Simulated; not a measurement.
# EuSi2, r2SCANh: a self-consistent calculation at fixed positions

Program: an electronic-structure code (development build), plane waves with its own PAW datasets. The cell is a known structure type with other elements put in, then strained and with its atoms displaced. It was generated, and needn't be a real material.

## Input

Lengths are in Å, energies in eV and positions fractional. Keys for the starting density, mixing and convergence are left out.

```yaml
crystal:
  lattice:
    - [3.711316, 0.05881, -0.037499]
    - [-1.804727, 3.27, -0.073467]
    - [-0.041559, -0.118012, 4.380481]
  atoms:
    - { symbol: Eu, position: [0.021201, 0.020238, 0.9982], spin: 7.0 }
    - { symbol: Si, position: [0.35869, 0.676725, 0.488904], spin: 0.0 }
    - { symbol: Si, position: [0.644302, 0.323486, 0.532292], spin: 0.0 }
kpoints:
  mp_grid: { grid: [3, 3, 3], shift: [0, 0, 0] }
magnetization:
  spin_polarized: true
scf:
  occupations: { method: fermi_dirac }
hamiltonian:
  pseudopotentials: { kind: paw }
  xc: r2scanh
basis:
  ecutwfc: 500
```

## Result

The hybrid ran on the mesh above. Its free energy and density were then corrected to a 6×6×4 mesh, by adding the change that an r2SCAN run showed between the two meshes.

- Free energy: -10057.7599 eV per cell, -3352.5866 eV per atom (its zero depends on the PAW datasets)
- Valence electrons: 25
- k-points at the start of the run: 14
- Spin: collinear
- Total spin moment of the cell: about 7.0 μB

Electrons near each atom are the smooth valence density's integral over a sphere (radii in Å: Eu 1.40, Si 1.40). The spheres may overlap, only waves up to 11 Å⁻¹ are summed, and the values aren't ionic charges. The spin moments are the program's own, from other spheres that don't overlap.

| Atom | Electrons | Spin moment, μB |
|---|---|---|
| Eu 1 | 15.01 | 6.72 |
| Si 2 | 4.06 | -0.01 |
| Si 3 | 4.07 | 0.00 |

Long-wave Fourier components of the smooth valence density, as the integral over the cell of the density times exp(-iG·r), in electrons:

| h k l | d, Å | Re | Im |
|---|---|---|---|
| 0 0 1 | 4.375 | 8.27 | 0.45 |
| 0 1 0 | 3.295 | 9.15 | -1.34 |
| 1 0 0 | 3.275 | 8.59 | -1.38 |
| 1 -1 0 | 3.191 | 9.13 | -0.05 |
| 0 1 -1 | 2.703 | 9.23 | -1.19 |
| 1 0 -1 | 2.678 | 9.83 | -1.19 |
| 1 -1 1 | 2.591 | 9.13 | -0.02 |
| 1 0 1 | 2.569 | 8.94 | -1.06 |
| 0 1 1 | 2.566 | 8.97 | -1.01 |
| 1 -1 -1 | 2.565 | 8.65 | -0.12 |
| 0 0 2 | 2.188 | 7.15 | 0.11 |
| 1 1 0 | 1.916 | 5.28 | -1.43 |
| 0 1 -2 | 1.870 | 5.30 | -0.80 |
| 1 -2 0 | 1.865 | 4.98 | 0.64 |

This state isn't known to be the ground state. The atoms' spin moments are those before the correction to the finer mesh.
